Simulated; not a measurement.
# Dy2Si2Au2, a composed functional: a self-consistent calculation at fixed positions

Program: an electronic-structure code (development build), plane waves with its own PAW datasets. The cell is a known structure type with other elements put in, at an estimated volume. It was generated, and needn't be a real material.

## Input

Lengths are in Å, energies in eV and positions fractional. Keys for the starting density, mixing and convergence are left out.

```yaml
crystal:
  lattice:
    - [2.147152, 3.718976, 0.0]
    - [-2.147152, 3.718976, 0.0]
    - [0.0, 0.0, 7.196758]
  atoms:
    - { symbol: Dy, position: [0.0, 0.0, 0.0], spin: 5.0 }
    - { symbol: Dy, position: [0.0, 0.0, 0.5], spin: 5.0 }
    - { symbol: Si, position: [0.3333, 0.3334, 0.295] }
    - { symbol: Si, position: [0.3334, 0.3333, 0.705] }
    - { symbol: Au, position: [0.6667, 0.6666, 0.222] }
    - { symbol: Au, position: [0.6666, 0.6667, 0.778] }
kpoints:
  mp_grid: { grid: [3, 3, 2], shift: [0, 0, 0] }
magnetization:
  spin_polarized: true
scf:
  occupations: { method: fermi_dirac }
hamiltonian:
  pseudopotentials: { kind: paw }
  xc:
    exchange: pbe
    correlation: pbe
    exx: { coeff: 0.121, omega: 0.267 }
basis:
  ecutwfc: 420
```

## Result

The hybrid ran on the mesh above. Its free energy and density were then corrected to a 5×5×3 mesh, by adding the change that a PBE run showed between the two meshes.

- Free energy: -48789.5102 eV per cell, -8131.5850 eV per atom (its zero depends on the PAW datasets)
- Valence electrons: 86
- k-points at the start of the run: 8
- Spin: collinear
- Total spin moment of the cell: about 10.0 μB

Electrons near each atom are the smooth valence density's integral over a sphere (radii in Å: Dy 1.40, Si 1.40, Au 1.40). The spheres may overlap, only waves up to 11 Å⁻¹ are summed, and the values aren't ionic charges. The spin moments are the program's own, from other spheres that don't overlap.

| Atom | Electrons | Spin moment, μB |
|---|---|---|
| Dy 1 | 17.78 | 4.94 |
| Dy 2 | 17.87 | 4.93 |
| Si 3 | 3.52 | -0.03 |
| Si 4 | 3.52 | -0.03 |
| Au 5 | 18.12 | -0.01 |
| Au 6 | 18.12 | -0.01 |

Long-wave Fourier components of the smooth valence density, as the integral over the cell of the density times exp(-iG·r), in electrons:

| h k l | d, Å | Re | Im |
|---|---|---|---|
| 0 0 1 | 7.197 | 4.26 | 0.00 |
| 0 1 0 | 3.719 | 13.1 | 20.8 |
| 1 0 0 | 3.719 | 13.1 | 20.8 |
| 1 1 0 | 3.719 | 13.1 | -20.8 |
| 0 0 2 | 3.598 | 0.23 | 0.00 |
| 0 1 1 | 3.304 | -1.85 | 4.56 |
| 0 1 -1 | 3.304 | -1.84 | 4.55 |
| 1 0 1 | 3.304 | -1.84 | 4.55 |
| 1 0 -1 | 3.304 | -1.85 | 4.56 |
| 1 1 1 | 3.304 | -1.84 | -4.55 |
| 1 1 -1 | 3.304 | -1.84 | -4.55 |
| 0 1 2 | 2.586 | 32.1 | -15.4 |
| 0 1 -2 | 2.586 | 32.1 | -15.4 |
| 1 0 2 | 2.586 | 32.1 | -15.4 |

This state isn't known to be the ground state. The atoms' spin moments are those before the correction to the finer mesh. A hybrid can settle in a wrong state on a partly filled d or f shell, so these values are doubtful.
